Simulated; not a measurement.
# Sc6RhTe2, PBE with spin-orbit coupling: a self-consistent calculation at fixed positions

Program: an electronic-structure code (development build), plane waves with its own PAW datasets. The cell is strained, with displaced atoms. It was generated, and needn't be a real material.

## Input

Lengths are in Å, energies in eV and positions fractional. Keys for the starting density, mixing and convergence are left out.

```yaml
crystal:
  lattice:
    - [3.945272, 6.839389, -0.012017]
    - [-3.937627, 6.834974, -0.019379]
    - [0.003661, -0.009014, 3.891856]
  atoms:
    - { symbol: Sc, position: [0.261906, 0.749676, 0.01307] }
    - { symbol: Sc, position: [0.736182, 0.984241, 0.066262] }
    - { symbol: Sc, position: [0.012184, 0.230615, 0.043507] }
    - { symbol: Sc, position: [0.639471, 0.378549, 0.529068] }
    - { symbol: Sc, position: [0.412388, 0.991142, 0.44729] }
    - { symbol: Sc, position: [0.029593, 0.556327, 0.44974] }
    - { symbol: Rh, position: [0.952875, 0.974466, 0.59587] }
    - { symbol: Te, position: [0.313207, 0.326646, 0.059463] }
    - { symbol: Te, position: [0.67177, 0.680131, 0.132062] }
kpoints:
  mp_grid: { grid: [3, 3, 5], shift: [0.5, 0.0, 0.0] }
magnetization:
  noncollinear: true
  spin_orbit: true
scf:
  occupations: { method: methfessel_paxton, width: 0.0151 }
hamiltonian:
  pseudopotentials: { kind: paw_fr }
  xc: pbe
basis:
  ecutwfc: 420
```

## Result

- Free energy: -33189.4627 eV per cell, -3687.7181 eV per atom (its zero depends on the PAW datasets)
- Energy extrapolated to zero smearing: -33189.4626 eV per cell
- Valence electrons: 115
- k-points at the start of the run: 23
- Spin: spinor wavefunctions, with every site's spin moment under 0.01 μB

Electrons near each atom are the smooth valence density's integral over a sphere (radii in Å: Sc 1.40, Rh 1.40, Te 1.40). The spheres may overlap, only waves up to 11 Å⁻¹ are summed, and the values aren't ionic charges.

| Atom | Electrons |
|---|---|
| Sc 1 | 9.44 |
| Sc 2 | 9.75 |
| Sc 3 | 9.51 |
| Sc 4 | 9.41 |
| Sc 5 | 9.66 |
| Sc 6 | 9.64 |
| Rh 7 | 16.24 |
| Te 8 | 14.33 |
| Te 9 | 14.37 |

Long-wave Fourier components of the smooth valence density, as its integral over the cell times exp(-iG·r), in electrons:

| h k l | d, Å | Re | Im |
|---|---|---|---|
| 1 1 0 | 6.837 | -1.95 | 3.89 |
| 1 0 0 | 6.833 | 5.89 | 3.78 |
| 0 1 0 | 6.826 | 7.18 | 0.98 |
| 2 1 0 | 3.948 | 16.0 | 11.8 |
| 1 2 0 | 3.944 | 16.3 | 5.98 |
| 1 -1 0 | 3.941 | 14.6 | 6.62 |
| 0 0 1 | 3.892 | 7.51 | -14.6 |
| 2 2 0 | 3.419 | 8.19 | 3.79 |
| 2 0 0 | 3.416 | -1.88 | 0.99 |
| 0 2 0 | 3.413 | 4.22 | 7.15 |
| 1 1 -1 | 3.389 | -3.32 | -20.2 |
| 0 1 -1 | 3.387 | -8.52 | -8.26 |
| 1 0 -1 | 3.383 | -8.09 | -16.1 |
| 1 0 1 | 3.381 | -6.49 | 1.77 |

This state isn't known to be the ground state.
